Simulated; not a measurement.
# O4C4H2Li2, r2SCAN: a self-consistent calculation at fixed positions

Program: an electronic-structure code (development build), plane waves with its own PAW datasets. The cell is strained, with displaced atoms. It was generated, and needn't be a real material.

## Input

Lengths are in Å, energies in eV and positions fractional. Keys for the starting density, mixing and convergence are left out.

```yaml
crystal:
  lattice:
    - [3.199116, 0.003539, 0.032931]
    - [0.932169, 4.662591, 0.009805]
    - [0.495766, 1.597094, 7.079576]
  atoms:
    - { symbol: O, position: [0.90504, 0.826636, 0.717693] }
    - { symbol: O, position: [0.099453, 0.196526, 0.279292] }
    - { symbol: O, position: [0.584693, 0.268216, 0.646472] }
    - { symbol: O, position: [0.424333, 0.71471, 0.362526] }
    - { symbol: C, position: [0.772955, 0.053545, 0.750026] }
    - { symbol: C, position: [0.176686, 0.926832, 0.248877] }
    - { symbol: C, position: [0.906597, 0.119398, 0.940211] }
    - { symbol: C, position: [0.087776, 0.89725, 0.077885] }
    - { symbol: H, position: [0.872084, 0.312502, 0.945] }
    - { symbol: H, position: [0.144391, 0.680066, 0.066668] }
    - { symbol: Li, position: [0.437848, 0.685314, 0.615133] }
    - { symbol: Li, position: [0.552239, 0.311305, 0.388868] }
kpoints:
  mp_grid: { grid: [6, 4, 3], shift: [0.0, 0.0, 0.0] }
magnetization:
  spin_polarized: false
scf:
  occupations: { method: fermi_dirac, width: 0.0124 }
  lower_state_search: "off"
hamiltonian:
  pseudopotentials: { kind: paw }
  xc: r2scan
basis:
  ecutwfc: 500
```

## Result

- Free energy: -3723.7371 eV per cell, -310.3114 eV per atom (its zero depends on the PAW datasets)
- Energy extrapolated to zero smearing: -3723.7371 eV per cell
- Valence electrons: 48
- k-points at the start of the run: 38
- Spin: not polarised

Electrons near each atom are the smooth valence density's integral over a sphere (radii in Å: O 0.95, C 1.06, H 0.66, Li 1.40). The spheres may overlap, only waves up to 11 Å⁻¹ are summed, and the values aren't ionic charges.

| Atom | Electrons |
|---|---|
| O 1 | 6.23 |
| O 2 | 5.93 |
| O 3 | 6.14 |
| O 4 | 5.95 |
| C 5 | 6.33 |
| C 6 | 5.43 |
| C 7 | 4.70 |
| C 8 | 4.97 |
| H 9 | 1.14 |
| H 10 | 0.95 |
| Li 11 | 4.02 |
| Li 12 | 4.16 |

Long-wave Fourier components of the smooth valence density, as its integral over the cell times exp(-iG·r), in electrons:

| h k l | d, Å | Re | Im |
|---|---|---|---|
| 0 0 1 | 7.074 | -5.16 | -0.27 |
| 0 1 0 | 4.547 | 10.1 | -0.41 |
| 0 1 1 | 4.277 | 5.58 | 0.41 |
| 0 0 2 | 3.537 | -10.8 | -0.59 |
| 0 1 -1 | 3.491 | 4.76 | -1.22 |
| 0 1 2 | 3.148 | -4.06 | -1.09 |
| 1 0 0 | 3.135 | 2.26 | 0.27 |
| 1 0 1 | 2.903 | -2.13 | -0.70 |
| 1 1 0 | 2.837 | 13.7 | 0.82 |
| 1 0 -1 | 2.830 | 22.6 | 0.86 |
| 1 1 1 | 2.801 | -14.5 | -0.46 |
| 0 1 -2 | 2.534 | -5.13 | 1.06 |
| 1 1 -1 | 2.492 | 12.0 | -0.29 |
| 1 1 2 | 2.421 | 8.58 | -1.55 |

This state isn't known to be the ground state.
